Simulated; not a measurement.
# F6MoCs2, a composed functional: a self-consistent calculation at fixed positions

Program: an electronic-structure code (development build), plane waves with its own PAW datasets. The cell is a known structure type with other elements put in, then strained and with its atoms displaced. It was generated, and needn't be a real material.

## Input

Lengths are in Å, energies in eV and positions fractional. Keys for the starting density, mixing and convergence are left out.

```yaml
crystal:
  lattice:
    - [0.348682, 4.372049, 4.462497]
    - [4.629434, 0.180335, 4.630845]
    - [4.853926, 4.764889, -0.044158]
  atoms:
    - { symbol: F, position: [0.820728, 0.220629, 0.194997] }
    - { symbol: F, position: [0.220863, 0.792071, 0.186966] }
    - { symbol: F, position: [0.225362, 0.821838, 0.762806] }
    - { symbol: F, position: [0.809965, 0.183855, 0.771924] }
    - { symbol: F, position: [0.226481, 0.193226, 0.778484] }
    - { symbol: F, position: [0.798841, 0.79889, 0.201542] }
    - { symbol: Mo, position: [0.008521, 0.995729, 0.042934] }
    - { symbol: Cs, position: [0.245279, 0.272645, 0.23979] }
    - { symbol: Cs, position: [0.713009, 0.761355, 0.758057] }
kpoints:
  mp_grid: { grid: [2, 2, 2], shift: [0, 0, 0] }
magnetization:
  spin_polarized: false
scf:
  occupations: { method: fermi_dirac }
hamiltonian:
  pseudopotentials: { kind: paw }
  xc: { preset: r2scan0, exx: 0.095 }
basis:
  ecutwfc: 500
```

## Result

The hybrid ran on the mesh above. Its free energy and density were then corrected to a 4×4×4 mesh, by adding the change that an r2SCAN run showed between the two meshes.

- Free energy: -21200.5460 eV per cell, -2355.6162 eV per atom (its zero depends on the PAW datasets)
- Valence electrons: 74
- k-points at the start of the run: 8
- Spin: not polarised

Electrons near each atom are the smooth valence density's integral over a sphere (radii in Å: F 0.96, Mo 1.40, Cs 1.40). The spheres may overlap, only waves up to 11 Å⁻¹ are summed, and the values aren't ionic charges.

| Atom | Electrons |
|---|---|
| F 1 | 6.91 |
| F 2 | 7.05 |
| F 3 | 6.74 |
| F 4 | 6.72 |
| F 5 | 6.78 |
| F 6 | 6.81 |
| Mo 7 | 14.87 |
| Cs 8 | 6.69 |
| Cs 9 | 6.70 |

Long-wave Fourier components of the smooth valence density, as its integral over the cell times exp(-iG·r), in electrons:

| h k l | d, Å | Re | Im |
|---|---|---|---|
| 0 0 1 | 5.490 | 20.8 | -1.47 |
| 1 1 1 | 5.416 | 21.3 | -2.92 |
| 0 1 0 | 5.133 | 23.0 | 0.13 |
| 1 0 0 | 4.884 | 19.6 | -1.76 |
| 1 1 0 | 4.563 | 13.8 | -3.71 |
| 0 1 1 | 4.538 | 13.4 | 2.39 |
| 1 0 1 | 4.447 | 14.0 | -5.29 |
| 1 1 2 | 3.400 | 5.71 | -5.75 |
| 1 2 1 | 3.270 | 7.41 | 1.84 |
| 0 1 -1 | 3.267 | 6.84 | -0.54 |
| 1 0 -1 | 3.168 | 5.61 | 4.09 |
| 2 1 1 | 3.109 | 4.80 | -4.32 |
| 1 -1 0 | 2.992 | 6.31 | 1.29 |
| 1 2 2 | 2.847 | 4.15 | -1.74 |

This state isn't known to be the ground state.
